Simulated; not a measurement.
# CaB6, PBE: a self-consistent calculation at fixed positions

Program: an electronic-structure code (development build), plane waves with its own PAW datasets. The cell is a known structure type with other elements put in, at an estimated volume. It was generated, and needn't be a real material.

## Input

Lengths are in Å, energies in eV and positions fractional. Keys for the starting density, mixing and convergence are left out.

```yaml
crystal:
  lattice:
    - [4.06795, 0.0, 0.0]
    - [0.0, 4.06795, 0.0]
    - [0.0, 0.0, 4.06795]
  atoms:
    - { symbol: Ca, position: [0.5, 0.5, 0.5] }
    - { symbol: B, position: [0.293, 0.0, 0.0] }
    - { symbol: B, position: [0.0, 0.293, 0.0] }
    - { symbol: B, position: [0.707, 0.0, 0.0] }
    - { symbol: B, position: [0.0, 0.707, 0.0] }
    - { symbol: B, position: [0.0, 0.0, 0.293] }
    - { symbol: B, position: [0.0, 0.0, 0.707] }
kpoints:
  mp_grid: { grid: [5, 5, 5], shift: [0.0, 0.0, 0.0] }
magnetization:
  spin_polarized: false
scf:
  occupations: { method: fermi_dirac }
  lower_state_search: "off"
hamiltonian:
  pseudopotentials: { kind: paw }
  xc: pbe
basis:
  ecutwfc: 420
```

## Result

- Free energy: -2754.9475 eV per cell, -393.5639 eV per atom (its zero depends on the PAW datasets)
- Energy extrapolated to zero smearing: -2754.9429 eV per cell
- Valence electrons: 28
- k-points at the start of the run: 10
- Spin: not polarised

Electrons near each atom are the smooth valence density's integral over a sphere (radii in Å: Ca 1.40, B 1.15). The spheres may overlap, only waves up to 11 Å⁻¹ are summed, and the values aren't ionic charges.

| Atom | Electrons |
|---|---|
| Ca 1 | 8.38 |
| B 2 | 3.80 |
| B 3 | 3.80 |
| B 4 | 3.80 |
| B 5 | 3.80 |
| B 6 | 3.80 |
| B 7 | 3.80 |

Long-wave Fourier components of the smooth valence density, as its integral over the cell times exp(-iG·r), in electrons:

| h k l | d, Å | Re | Im |
|---|---|---|---|
| 0 0 1 | 4.068 | 0.16 | 0.00 |
| 0 1 0 | 4.068 | 0.16 | 0.00 |
| 1 0 0 | 4.068 | 0.16 | 0.00 |
| 0 1 1 | 2.877 | 6.64 | 0.00 |
| 0 1 -1 | 2.877 | 6.64 | 0.00 |
| 1 0 1 | 2.877 | 6.64 | 0.00 |
| 1 0 -1 | 2.877 | 6.64 | 0.00 |
| 1 1 0 | 2.877 | 6.64 | 0.00 |
| 1 -1 0 | 2.877 | 6.64 | 0.00 |
| 1 1 1 | 2.349 | -5.94 | 0.00 |
| 1 1 -1 | 2.349 | -5.94 | 0.00 |
| 1 -1 1 | 2.349 | -5.94 | 0.00 |
| 1 -1 -1 | 2.349 | -5.94 | 0.00 |
| 0 0 2 | 2.034 | 5.00 | 0.00 |

This state isn't known to be the ground state.
